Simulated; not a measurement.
# Ho4Sn2S10, a composed functional: a self-consistent calculation at fixed positions

Program: an electronic-structure code (development build), plane waves with its own PAW datasets. The cell is a known structure type with other elements put in, at an estimated volume. It was generated, and needn't be a real material.

## Input

Lengths are in Å, energies in eV and positions fractional. Keys for the starting density, mixing and convergence are left out.

```yaml
crystal:
  lattice:
    - [7.741748, 0.0, 0.0]
    - [0.0, 11.282066, 0.0]
    - [0.0, 0.0, 3.817804]
  atoms:
    - { symbol: Ho, position: [0.46598, 0.17285, 0.5] }
    - { symbol: Ho, position: [0.53402, 0.82715, 0.5] }
    - { symbol: Ho, position: [0.96598, 0.32715, 0.5] }
    - { symbol: Ho, position: [0.03402, 0.67285, 0.5] }
    - { symbol: Sn, position: [0.0, 0.0, 0.0] }
    - { symbol: Sn, position: [0.5, 0.5, 0.0] }
    - { symbol: S, position: [0.82826, 0.09314, 0.5] }
    - { symbol: S, position: [0.17174, 0.90686, 0.5] }
    - { symbol: S, position: [0.32826, 0.40686, 0.5] }
    - { symbol: S, position: [0.67174, 0.59314, 0.5] }
    - { symbol: S, position: [0.17306, 0.1951, 0.0] }
    - { symbol: S, position: [0.82694, 0.8049, 0.0] }
    - { symbol: S, position: [0.67306, 0.3049, 0.0] }
    - { symbol: S, position: [0.32694, 0.6951, 0.0] }
    - { symbol: S, position: [0.5, 0.0, 0.0] }
    - { symbol: S, position: [0.0, 0.5, 0.0] }
kpoints:
  mp_grid: { grid: [3, 2, 5], shift: [0.5, 0.0, 0.5] }
magnetization:
  spin_polarized: false
scf:
  occupations: { method: fermi_dirac, width: 0.0102 }
  lower_state_search: standard
hamiltonian:
  pseudopotentials: { kind: paw }
  xc: { exchange: r2scan, correlation: pbe }
basis:
  ecutwfc: 500
```

## Result

- Free energy: -66464.8881 eV per cell, -4154.0555 eV per atom (its zero depends on the PAW datasets)
- Energy extrapolated to zero smearing: -66464.8583 eV per cell
- Valence electrons: 172
- k-points at the start of the run: 12
- Spin: not polarised

Electrons near each atom are the smooth valence density's integral over a sphere (radii in Å: Ho 1.40, Sn 1.40, S 1.32). The spheres may overlap, only waves up to 11 Å⁻¹ are summed, and the values aren't ionic charges.

| Atom | Electrons |
|---|---|
| Ho 1 | 18.76 |
| Ho 2 | 18.76 |
| Ho 3 | 18.76 |
| Ho 4 | 18.76 |
| Sn 5 | 12.17 |
| Sn 6 | 12.17 |
| S 7 | 5.41 |
| S 8 | 5.41 |
| S 9 | 5.41 |
| S 10 | 5.41 |
| S 11 | 5.40 |
| S 12 | 5.40 |
| S 13 | 5.40 |
| S 14 | 5.40 |
| S 15 | 5.43 |
| S 16 | 5.43 |

Long-wave Fourier components of the smooth valence density, as its integral over the cell times exp(-iG·r), in electrons:

| h k l | d, Å | Re | Im |
|---|---|---|---|
| 1 1 0 | 6.383 | -8.78 | 0.00 |
| 1 -1 0 | 6.383 | -8.78 | 0.00 |
| 0 2 0 | 5.641 | -15.2 | 0.00 |
| 1 2 0 | 4.559 | -7.50 | 0.00 |
| 1 -2 0 | 4.559 | 7.50 | 0.00 |
| 2 0 0 | 3.871 | 67.0 | 0.00 |
| 0 0 1 | 3.818 | -35.3 | 0.00 |
| 2 1 0 | 3.661 | 17.6 | 0.00 |
| 2 -1 0 | 3.661 | -17.6 | 0.00 |
| 1 3 0 | 3.383 | 61.2 | 0.00 |
| 1 -3 0 | 3.383 | 61.2 | 0.00 |
| 1 1 1 | 3.276 | 34.1 | 0.00 |
| 1 1 -1 | 3.276 | 34.1 | 0.00 |
| 1 -1 1 | 3.276 | 34.1 | 0.00 |

This state isn't known to be the ground state.
